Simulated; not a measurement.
# MnCl2, B3LYP: a self-consistent calculation at fixed positions

Program: an electronic-structure code (development build), plane waves with its own PAW datasets. The cell is a known structure type with other elements put in, at an estimated volume. It was generated, and needn't be a real material.

## Input

Lengths are in Å, energies in eV and positions fractional. Keys for the starting density, mixing and convergence are left out.

```yaml
crystal:
  lattice:
    - [3.677675, 0.0, 0.0]
    - [-1.838838, 3.184963, 0.0]
    - [0.0, 0.0, 5.959374]
  atoms:
    - { symbol: Mn, position: [0.0, 0.0, 0.0] }
    - { symbol: Cl, position: [0.33333, 0.66667, 0.25] }
    - { symbol: Cl, position: [0.66667, 0.33333, 0.75] }
kpoints:
  mp_grid: { grid: [4, 4, 2], shift: [0, 0, 0] }
magnetization:
  spin_polarized: false
scf:
  occupations: { method: fermi_dirac }
hamiltonian:
  pseudopotentials: { kind: paw }
  xc: b3lyp
basis:
  ecutwfc: 420
```

## Result

The hybrid ran on the mesh above. Its free energy and density were then corrected to a 6×6×3 mesh, by adding the change that a BLYP run showed between the two meshes.

- Free energy: -6074.7308 eV per cell, -2024.9103 eV per atom (its zero depends on the PAW datasets)
- Valence electrons: 29
- k-points at the start of the run: 8
- Spin: not polarised

Electrons near each atom are the smooth valence density's integral over a sphere (radii in Å: Mn 1.40, Cl 1.28). The spheres may overlap, only waves up to 11 Å⁻¹ are summed, and the values aren't ionic charges.

| Atom | Electrons |
|---|---|
| Mn 1 | 13.87 |
| Cl 2 | 6.19 |
| Cl 3 | 6.19 |

Long-wave Fourier components of the smooth valence density, as the integral over the cell of the density times exp(-iG·r), in electrons:

| h k l | d, Å | Re | Im |
|---|---|---|---|
| 0 0 1 | 5.959 | 13.3 | 0.00 |
| 0 1 0 | 3.185 | 6.87 | 0.00 |
| 1 0 0 | 3.185 | 6.87 | 0.00 |
| 1 -1 0 | 3.185 | 6.87 | 0.00 |
| 0 0 2 | 2.980 | 3.39 | 0.00 |
| 0 1 1 | 2.809 | 15.3 | 0.00 |
| 0 1 -1 | 2.809 | 4.42 | 0.00 |
| 1 0 1 | 2.809 | 4.42 | 0.00 |
| 1 0 -1 | 2.809 | 15.3 | 0.00 |
| 1 -1 1 | 2.809 | 15.3 | 0.00 |
| 1 -1 -1 | 2.809 | 4.42 | 0.00 |
| 0 1 2 | 2.176 | 10.1 | 0.00 |
| 0 1 -2 | 2.176 | 9.98 | 0.00 |
| 1 0 2 | 2.176 | 9.98 | 0.00 |

A later search on this cell and these settings reached a state 31 meV per atom lower, so the state above isn't the ground state. Spin polarisation was switched off, and a magnetic state may lie much lower.
